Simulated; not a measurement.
# Sr2MnO4, r2SCAN +U: a self-consistent calculation at fixed positions

Program: an electronic-structure code (development build), plane waves with its own PAW datasets. The cell is a known structure type with other elements put in, at an estimated volume. It was generated, and needn't be a real material.

## Input

Lengths are in Å, energies in eV and positions fractional. Keys for the starting density, mixing and convergence are left out.

```yaml
crystal:
  lattice:
    - [0.0, 3.80886301, 0.0]
    - [3.80886301, 0.0, 0.0]
    - [1.904432, 1.904432, -6.25243641]
  atoms:
    - { symbol: Sr, position: [0.35438, 0.35438, 0.29124] }
    - { symbol: Sr, position: [0.64562, 0.64562, 0.70876] }
    - { symbol: Mn, position: [0.0, 0.0, 0.0] }
    - { symbol: O, position: [0.5, 0.0, 0.0] }
    - { symbol: O, position: [0.0, 0.5, 0.0] }
    - { symbol: O, position: [0.15778, 0.15778, 0.68444] }
    - { symbol: O, position: [0.84222, 0.84222, 0.31556] }
kpoints:
  mp_grid: { grid: [5, 5, 3], shift: [0.5, 0.5, 0.5] }
magnetization:
  spin_polarized: true
scf:
  occupations: { method: fermi_dirac }
hamiltonian:
  pseudopotentials: { kind: paw }
  xc: r2scan
  hubbard:
    projectors: all-electron-ortho-atomic
    sites: [{ species: Mn, l: d, u_eff: 4.85 }]
basis:
  ecutwfc: 500
```

## Result

- Free energy: -13294.4288 eV per cell, -1899.2041 eV per atom (its zero depends on the PAW datasets)
- Energy extrapolated to zero smearing: -13294.4222 eV per cell
- Valence electrons: 59
- k-points at the start of the run: 24
- Spin: collinear
- Total spin moment of the cell: about 3.0 μB

Electrons near each atom are the smooth valence density's integral over a sphere (radii in Å: Sr 1.40, Mn 1.40, O 0.95). The spheres may overlap, only waves up to 11 Å⁻¹ are summed, and the values aren't ionic charges. The spin moments are the program's own, from other spheres that don't overlap.

| Atom | Electrons | Spin moment, μB |
|---|---|---|
| Sr 1 | 8.11 | 0.00 |
| Sr 2 | 8.11 | 0.00 |
| Mn 3 | 15.50 | 2.98 |
| O 4 | 5.79 | -0.10 |
| O 5 | 5.79 | -0.10 |
| O 6 | 5.68 | -0.10 |
| O 7 | 5.68 | -0.10 |

Eigenvalues of the Hubbard occupation matrices (spin up; spin down):

- Mn 3 3d: 0.56 0.60 0.99 1.00 1.00; 0.10 0.10 0.10 0.24 0.26

Long-wave Fourier components of the smooth valence density, as its integral over the cell times exp(-iG·r), in electrons:

| h k l | d, Å | Re | Im |
|---|---|---|---|
| 0 0 1 | 6.252 | 16.1 | 0.00 |
| 0 1 0 | 3.644 | 9.75 | 0.00 |
| 0 1 1 | 3.644 | 9.75 | 0.00 |
| 1 0 0 | 3.644 | 9.75 | 0.00 |
| 1 0 1 | 3.644 | 9.75 | 0.00 |
| 0 0 2 | 3.126 | 4.69 | 0.00 |
| 0 1 2 | 2.812 | 9.00 | 0.00 |
| 0 1 -1 | 2.812 | 9.00 | 0.00 |
| 1 0 2 | 2.812 | 9.00 | 0.00 |
| 1 0 -1 | 2.812 | 9.00 | 0.00 |
| 1 1 1 | 2.693 | 17.6 | 0.00 |
| 1 -1 0 | 2.693 | 17.6 | 0.00 |
| 1 1 0 | 2.474 | -3.93 | 0.00 |
| 1 1 2 | 2.474 | -3.93 | 0.00 |

This state isn't known to be the ground state.
